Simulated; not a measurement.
# HgO2, PBEsol: a self-consistent calculation at fixed positions

Program: an electronic-structure code (development build), plane waves with its own PAW datasets. The cell is a known structure type with other elements put in, at an estimated volume. It was generated, and needn't be a real material.

## Input

Lengths are in Å, energies in eV and positions fractional. Keys for the starting density, mixing and convergence are left out.

```yaml
crystal:
  lattice:
    - [0.0, 2.648967, 2.648967]
    - [2.648967, 0.0, 2.648967]
    - [2.648967, 2.648967, 0.0]
  atoms:
    - { symbol: Hg, position: [0.0, 0.0, 0.0] }
    - { symbol: O, position: [0.25, 0.25, 0.25] }
    - { symbol: O, position: [0.75, 0.75, 0.75] }
kpoints:
  mp_grid: { grid: [6, 6, 6], shift: [0.0, 0.0, 0.0] }
magnetization:
  spin_polarized: false
scf:
  occupations: { method: fermi_dirac, width: 0.0462 }
  lower_state_search: "off"
hamiltonian:
  pseudopotentials: { kind: paw }
  xc: pbesol
basis:
  ecutwfc: 420
```

## Result

- Free energy: -14783.2444 eV per cell, -4927.7481 eV per atom (its zero depends on the PAW datasets)
- Energy extrapolated to zero smearing: -14783.2161 eV per cell
- Valence electrons: 32
- k-points at the start of the run: 16
- Spin: not polarised

Electrons near each atom are the smooth valence density's integral over a sphere (radii in Å: Hg 1.40, O 0.95). The spheres may overlap, only waves up to 11 Å⁻¹ are summed, and the values aren't ionic charges.

| Atom | Electrons |
|---|---|
| Hg 1 | 18.56 |
| O 2 | 5.43 |
| O 3 | 5.43 |

Long-wave Fourier components of the smooth valence density, as its integral over the cell times exp(-iG·r), in electrons:

| h k l | d, Å | Re | Im |
|---|---|---|---|
| 0 0 1 | 3.059 | 12.6 | 0.00 |
| 0 1 0 | 3.059 | 12.6 | 0.00 |
| 1 0 0 | 3.059 | 12.6 | 0.00 |
| 1 1 1 | 3.059 | 12.6 | 0.00 |
| 0 1 1 | 2.649 | 3.12 | 0.00 |
| 1 0 1 | 2.649 | 3.12 | 0.00 |
| 1 1 0 | 2.649 | 3.12 | 0.00 |
| 0 1 -1 | 1.873 | 12.3 | 0.00 |
| 1 0 -1 | 1.873 | 12.3 | 0.00 |
| 1 1 2 | 1.873 | 12.3 | 0.00 |
| 1 2 1 | 1.873 | 12.3 | 0.00 |
| 1 -1 0 | 1.873 | 12.3 | 0.00 |
| 2 1 1 | 1.873 | 12.3 | 0.00 |
| 0 1 2 | 1.597 | 5.04 | 0.00 |

This state isn't known to be the ground state.
